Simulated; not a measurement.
# HfGaNi2, PBEsol +U with spin-orbit coupling: a self-consistent calculation at fixed positions

Program: an electronic-structure code (development build), plane waves with its own PAW datasets. The cell is a known structure type with other elements put in, then strained and with its atoms displaced. It was generated, and needn't be a real material.

## Input

Lengths are in Å, energies in eV and positions fractional. Keys for the starting density, mixing and convergence are left out.

```yaml
crystal:
  lattice:
    - [0.001653, 2.903024, 2.904571]
    - [2.912742, 0.000885, 2.905339]
    - [2.912466, 2.903516, 0.001161]
  atoms:
    - { symbol: Hf, position: [0.491166, 0.518708, 0.501851] }
    - { symbol: Ga, position: [0.029209, 0.000804, 0.978976] }
    - { symbol: Ni, position: [0.190881, 0.304812, 0.240266] }
    - { symbol: Ni, position: [0.767754, 0.729478, 0.727188] }
kpoints:
  mp_grid: { grid: [5, 5, 5], shift: [0.0, 0.5, 0.5] }
magnetization:
  noncollinear: true
  spin_orbit: true
scf:
  occupations: { method: fermi_dirac }
hamiltonian:
  pseudopotentials: { kind: paw_fr }
  xc: pbesol
  hubbard:
    projectors: all-electron-ortho-atomic
    sites: [{ species: Hf, l: d, u_eff: 2.75 }]
basis:
  ecutwfc: 420
```

## Result

- Free energy: -30968.7767 eV per cell, -7742.1942 eV per atom (its zero depends on the PAW datasets)
- Energy extrapolated to zero smearing: -30968.7503 eV per cell
- Valence electrons: 75
- k-points at the start of the run: 63
- Spin: spinor wavefunctions, with every site's spin moment under 0.01 μB

Electrons near each atom are the smooth valence density's integral over a sphere (radii in Å: Hf 1.40, Ga 1.40, Ni 1.38). The spheres may overlap, only waves up to 11 Å⁻¹ are summed, and the values aren't ionic charges.

| Atom | Electrons |
|---|---|
| Hf 1 | 24.45 |
| Ga 2 | 12.61 |
| Ni 3 | 18.27 |
| Ni 4 | 18.23 |

Eigenvalues of the Hubbard occupation matrices (spin and orbital together):

- Hf 1 5d: 0.27 0.27 0.28 0.28 0.37 0.37 0.39 0.39 0.40 0.40

Long-wave Fourier components of the smooth valence density, as the integral over the cell of the density times exp(-iG·r), in electrons:

| h k l | d, Å | Re | Im |
|---|---|---|---|
| 1 1 1 | 3.357 | -7.92 | 0.96 |
| 0 1 0 | 3.356 | -15.6 | 2.87 |
| 0 0 1 | 3.356 | -10.3 | 1.38 |
| 1 0 0 | 3.355 | -2.28 | -1.91 |
| 0 1 1 | 2.912 | -0.06 | -0.93 |
| 1 1 0 | 2.904 | -1.09 | -3.35 |
| 1 0 1 | 2.903 | 0.33 | -5.80 |
| 1 2 1 | 2.057 | 39.9 | -2.46 |
| 1 1 2 | 2.056 | 40.3 | 4.27 |
| 1 0 -1 | 2.056 | 39.6 | -0.78 |
| 1 -1 0 | 2.055 | 37.7 | 5.37 |
| 2 1 1 | 2.053 | 39.5 | 3.37 |
| 0 1 -1 | 2.053 | 39.9 | -6.66 |
| 1 2 2 | 1.756 | -9.57 | 1.80 |

This state isn't known to be the ground state.
